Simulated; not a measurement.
# Ni2Cl2O2, RPBE with spin-orbit coupling: a self-consistent calculation at fixed positions

Program: an electronic-structure code (development build), plane waves with its own PAW datasets. The cell is a known structure type with other elements put in, at an estimated volume. It was generated, and needn't be a real material.

## Input

Lengths are in Å, energies in eV and positions fractional. Keys for the starting density, mixing and convergence are left out.

```yaml
crystal:
  lattice:
    - [3.659925, 0.0, 0.0]
    - [0.0, 3.263996, 0.0]
    - [0.0, 0.0, 7.754405]
  atoms:
    - { symbol: Ni, position: [0.0, 0.5, 0.122], spin: 2, spin_axis: [0.0, 0.0, 1.0] }
    - { symbol: Ni, position: [0.5, 0.0, 0.878], spin: -2, spin_axis: [0.0, 0.0, 1.0] }
    - { symbol: Cl, position: [0.0, 0.0, 0.32] }
    - { symbol: Cl, position: [0.5, 0.5, 0.68] }
    - { symbol: O, position: [0.0, 0.0, 0.935] }
    - { symbol: O, position: [0.5, 0.5, 0.065] }
kpoints:
  mp_grid: { grid: [5, 6, 3], shift: [0.0, 0.0, 0.0] }
magnetization:
  noncollinear: true
  spin_orbit: true
scf:
  occupations: { method: gaussian, width: 0.0254 }
hamiltonian:
  pseudopotentials: { kind: paw_fr }
  xc: rpbe
basis:
  ecutwfc: 420
```

## Result

- Free energy: -14993.5637 eV per cell, -2498.9273 eV per atom (its zero depends on the PAW datasets)
- Energy extrapolated to zero smearing: -14993.5627 eV per cell
- Valence electrons: 62
- k-points at the start of the run: 28
- Spin: spinor wavefunctions
- Total spin moment of the cell: about (0.0, 0.0, 0.0) μB

Electrons near each atom are the smooth valence density's integral over a sphere (radii in Å: Ni 1.38, Cl 1.28, O 0.95). The spheres may overlap, only waves up to 11 Å⁻¹ are summed, and the values aren't ionic charges. The spin moments are the program's own, under a smooth weight round each atom that overlaps its neighbours', so an atom can show some of a neighbour's spin and they needn't add up to the total.

| Atom | Electrons | Spin moment (x, y, z), μB |
|---|---|---|
| Ni 1 | 18.09 | 0.00, 0.00, 0.68 |
| Ni 2 | 18.09 | 0.00, 0.00, -0.68 |
| Cl 3 | 6.24 | 0.00, 0.00, 0.11 |
| Cl 4 | 6.24 | 0.00, 0.00, -0.11 |
| O 5 | 5.61 | 0.00, 0.00, -0.02 |
| O 6 | 5.61 | 0.00, 0.00, 0.02 |

Long-wave Fourier components of the smooth valence density, as its integral over the cell times exp(-iG·r), in electrons:

| h k l | d, Å | Re | Im |
|---|---|---|---|
| 0 0 1 | 7.754 | 29.7 | 0.00 |
| 0 0 2 | 3.877 | 1.98 | 0.00 |
| 1 0 1 | 3.310 | 0.00 | -22.8 |
| 1 0 -1 | 3.310 | 0.00 | 22.8 |
| 0 1 1 | 3.008 | 0.00 | 15.7 |
| 0 1 -1 | 3.008 | 0.00 | -15.7 |
| 1 0 2 | 2.662 | 0.00 | -15.1 |
| 1 0 -2 | 2.662 | 0.00 | 15.1 |
| 0 0 3 | 2.585 | -8.66 | 0.00 |
| 0 1 2 | 2.497 | 0.00 | 33.9 |
| 0 1 -2 | 2.497 | 0.00 | -33.9 |
| 1 1 0 | 2.436 | -11.7 | 0.00 |
| 1 -1 0 | 2.436 | -11.7 | 0.00 |
| 1 1 1 | 2.324 | -12.0 | 0.00 |

This state isn't known to be the ground state.
